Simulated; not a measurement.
# Pt3Sb2, r2SCAN: a self-consistent calculation at fixed positions

Program: an electronic-structure code (development build), plane waves with its own PAW datasets. The cell is a known structure type with other elements put in, then strained and with its atoms displaced. It was generated, and needn't be a real material.

## Input

Lengths are in Å, energies in eV and positions fractional. Keys for the starting density, mixing and convergence are left out.

```yaml
crystal:
  lattice:
    - [2.242513, 3.880435, 0.01968]
    - [-2.334622, 3.933614, 0.01064]
    - [0.014291, 0.027672, 7.164168]
  atoms:
    - { symbol: Pt, position: [0.99531, 0.023479, 0.992605] }
    - { symbol: Sb, position: [0.321289, 0.258443, 0.218077] }
    - { symbol: Sb, position: [0.694233, 0.686217, 0.763389] }
    - { symbol: Pt, position: [0.338847, 0.26338, 0.628433] }
    - { symbol: Pt, position: [0.625707, 0.629907, 0.349845] }
kpoints:
  mp_grid: { grid: [5, 5, 3], shift: [0.0, 0.5, 0.5] }
magnetization:
  spin_polarized: false
scf:
  occupations: { method: fermi_dirac }
  lower_state_search: "off"
hamiltonian:
  pseudopotentials: { kind: paw }
  xc: r2scan
basis:
  ecutwfc: 500
```

## Result

- Free energy: -50607.3885 eV per cell, -10121.4777 eV per atom (its zero depends on the PAW datasets)
- Energy extrapolated to zero smearing: -50607.3412 eV per cell
- Valence electrons: 84
- k-points at the start of the run: 38
- Spin: not polarised

Electrons near each atom are the smooth valence density's integral over a sphere (radii in Å: Pt 1.40, Sb 1.40). The spheres may overlap, only waves up to 11 Å⁻¹ are summed, and the values aren't ionic charges.

| Atom | Electrons |
|---|---|
| Pt 1 | 16.73 |
| Sb 2 | 12.96 |
| Sb 3 | 12.98 |
| Pt 4 | 16.86 |
| Pt 5 | 16.79 |

Long-wave Fourier components of the smooth valence density, as its integral over the cell times exp(-iG·r), in electrons:

| h k l | d, Å | Re | Im |
|---|---|---|---|
| 0 0 1 | 7.164 | -0.80 | -0.45 |
| 0 1 0 | 3.990 | -1.73 | -6.39 |
| 1 0 0 | 3.909 | -11.3 | -1.04 |
| 1 1 0 | 3.906 | -14.9 | -9.03 |
| 0 0 2 | 3.582 | -11.1 | -1.70 |
| 0 1 1 | 3.486 | 14.9 | 3.52 |
| 0 1 -1 | 3.485 | 19.7 | -3.14 |
| 1 0 1 | 3.442 | 17.2 | 5.10 |
| 1 1 1 | 3.441 | 13.0 | -3.82 |
| 1 0 -1 | 3.421 | 23.7 | -2.18 |
| 1 1 -1 | 3.418 | 20.5 | 5.84 |
| 0 1 2 | 2.666 | -5.46 | -8.11 |
| 0 1 -2 | 2.665 | 35.5 | 1.88 |
| 1 0 2 | 2.651 | -0.91 | -1.81 |

This state isn't known to be the ground state.
